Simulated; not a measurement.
# Li2O8P2Ni2, r2SCAN +U: a self-consistent calculation at fixed positions

Program: an electronic-structure code (development build), plane waves with its own PAW datasets. The cell is a slab in vacuum. It was generated, and needn't be a real material.

## Input

Lengths are in Å, energies in eV and positions fractional. Keys for the starting density, mixing and convergence are left out.

```yaml
crystal:
  lattice:
    - [4.981588, 0.0, 0.0]
    - [-1.829611, 4.565912, 0.0]
    - [0.0, 0.0, 17.023649]
  atoms:
    - { symbol: Li, position: [0.762192, 0.349383, 0.220732] }
    - { symbol: Li, position: [0.340537, 0.677867, 0.036186] }
    - { symbol: O, position: [0.365287, 0.792654, 0.29559] }
    - { symbol: O, position: [0.800591, 0.255848, 0.11369] }
    - { symbol: O, position: [0.884212, 0.293993, 0.327877] }
    - { symbol: O, position: [0.307934, 0.77312, 0.146672] }
    - { symbol: P, position: [0.432785, 0.678041, 0.22026] }
    - { symbol: P, position: [0.667588, 0.34947, 0.037368] }
    - { symbol: O, position: [0.781745, 0.800153, 0.219367] }
    - { symbol: O, position: [0.316199, 0.238491, 0.038239] }
    - { symbol: O, position: [0.772619, 0.700687, 0.036935] }
    - { symbol: O, position: [0.319615, 0.329233, 0.221262] }
    - { symbol: Ni, position: [0.11498, 0.0339, 0.310869] }
    - { symbol: Ni, position: [0.056668, 0.01754, 0.127934] }
kpoints:
  mp_grid: { grid: [4, 4, 1], shift: [0.0, 0.5, 0.0] }
magnetization:
  spin_polarized: false
scf:
  occupations: { method: gaussian, width: 0.021 }
  lower_state_search: "off"
hamiltonian:
  pseudopotentials: { kind: paw }
  xc: r2scan
  hubbard:
    projectors: all-electron-ortho-atomic
    sites: [{ species: Ni, l: d, u: 1.99, j: 0.58 }]
basis:
  ecutwfc: 500
```

## Result

- Free energy: -18164.5806 eV per cell, -1297.4700 eV per atom (its zero depends on the PAW datasets)
- Energy extrapolated to zero smearing: -18164.5779 eV per cell
- Valence electrons: 100
- k-points at the start of the run: 8
- Spin: not polarised

Electrons near each atom are the smooth valence density's integral over a sphere (radii in Å: Li 1.40, O 0.95, P 1.39, Ni 1.38). The spheres may overlap, only waves up to 11 Å⁻¹ are summed, and the values aren't ionic charges.

| Atom | Electrons |
|---|---|
| Li 1 | 3.29 |
| Li 2 | 2.91 |
| O 3 | 5.92 |
| O 4 | 5.82 |
| O 5 | 5.38 |
| O 6 | 5.91 |
| P 7 | 9.34 |
| P 8 | 7.22 |
| O 9 | 5.82 |
| O 10 | 5.77 |
| O 11 | 5.76 |
| O 12 | 5.84 |
| Ni 13 | 17.15 |
| Ni 14 | 17.40 |

Eigenvalues of the Hubbard occupation matrices (for one spin):

- Ni 13 3d: 0.45 0.82 0.99 0.99 1.00
- Ni 14 3d: 0.51 0.70 0.99 1.00 1.00

Long-wave Fourier components of the smooth valence density, as its integral over the cell times exp(-iG·r), in electrons:

| h k l | d, Å | Re | Im |
|---|---|---|---|
| 0 0 1 | 17.024 | 32.0 | -72.8 |
| 0 0 2 | 8.512 | -22.6 | -23.8 |
| 0 0 3 | 5.675 | 8.32 | -3.33 |
| 1 0 0 | 4.624 | 18.8 | -13.4 |
| 0 1 0 | 4.566 | 23.7 | -4.61 |
| 1 0 1 | 4.463 | -12.5 | -14.7 |
| 1 0 -1 | 4.463 | 13.6 | 18.1 |
| 0 1 1 | 4.410 | -0.88 | -21.4 |
| 0 1 -1 | 4.410 | 3.63 | 21.1 |
| 0 0 4 | 4.256 | -3.57 | -24.5 |
| 1 -1 0 | 4.100 | 24.2 | -6.20 |
| 1 0 2 | 4.063 | -5.51 | 8.36 |
| 1 0 -2 | 4.063 | -9.42 | 12.2 |
| 0 1 2 | 4.024 | -9.89 | -5.33 |

This state isn't known to be the ground state.
